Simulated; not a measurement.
# PdZn, PBE: a self-consistent calculation at fixed positions

Program: an electronic-structure code (development build), plane waves with its own PAW datasets. The cell is a known structure type with other elements put in, then strained and with its atoms displaced. It was generated, and needn't be a real material.

## Input

Lengths are in Å, energies in eV and positions fractional. Keys for the starting density, mixing and convergence are left out.

```yaml
crystal:
  lattice:
    - [2.826269, 0.012332, -0.053056]
    - [0.012332, 2.873728, -0.043446]
    - [-0.065023, -0.053246, 3.544955]
  atoms:
    - { symbol: Pd, position: [0.956264, 0.920487, 0.073948] }
    - { symbol: Zn, position: [0.479925, 0.535045, 0.480933] }
kpoints:
  mp_grid: { grid: [6, 6, 5], shift: [0.0, 0.5, 0.5] }
magnetization:
  spin_polarized: false
scf:
  occupations: { method: fermi_dirac }
  lower_state_search: "off"
hamiltonian:
  pseudopotentials: { kind: paw }
  xc: pbe
basis:
  ecutwfc: 420
```

## Result

- Free energy: -10292.4066 eV per cell, -5146.2033 eV per atom (its zero depends on the PAW datasets)
- Energy extrapolated to zero smearing: -10292.3995 eV per cell
- Valence electrons: 30
- k-points at the start of the run: 90
- Spin: not polarised

Electrons near each atom are the smooth valence density's integral over a sphere (radii in Å: Pd 1.40, Zn 1.40). The spheres may overlap, only waves up to 11 Å⁻¹ are summed, and the values aren't ionic charges.

| Atom | Electrons |
|---|---|
| Pd 1 | 17.52 |
| Zn 2 | 11.60 |

Long-wave Fourier components of the smooth valence density, as its integral over the cell times exp(-iG·r), in electrons:

| h k l | d, Å | Re | Im |
|---|---|---|---|
| 0 0 1 | 3.542 | 2.60 | -7.00 |
| 0 1 0 | 2.873 | 1.83 | 7.22 |
| 1 0 0 | 2.825 | 2.59 | 1.99 |
| 0 1 -1 | 2.264 | 11.6 | 4.84 |
| 1 0 -1 | 2.249 | 13.4 | 5.89 |
| 0 1 1 | 2.199 | 15.3 | -0.40 |
| 1 0 1 | 2.170 | 14.7 | 0.08 |
| 1 1 0 | 2.022 | 11.8 | 4.65 |
| 1 -1 0 | 2.006 | 13.3 | 0.51 |
| 1 1 -1 | 1.793 | -3.66 | 7.08 |
| 0 0 2 | 1.771 | 9.15 | -3.45 |
| 1 -1 -1 | 1.750 | 0.22 | 0.12 |
| 1 -1 1 | 1.742 | -0.52 | -6.26 |
| 1 1 1 | 1.721 | -0.12 | 1.60 |

This state isn't known to be the ground state.
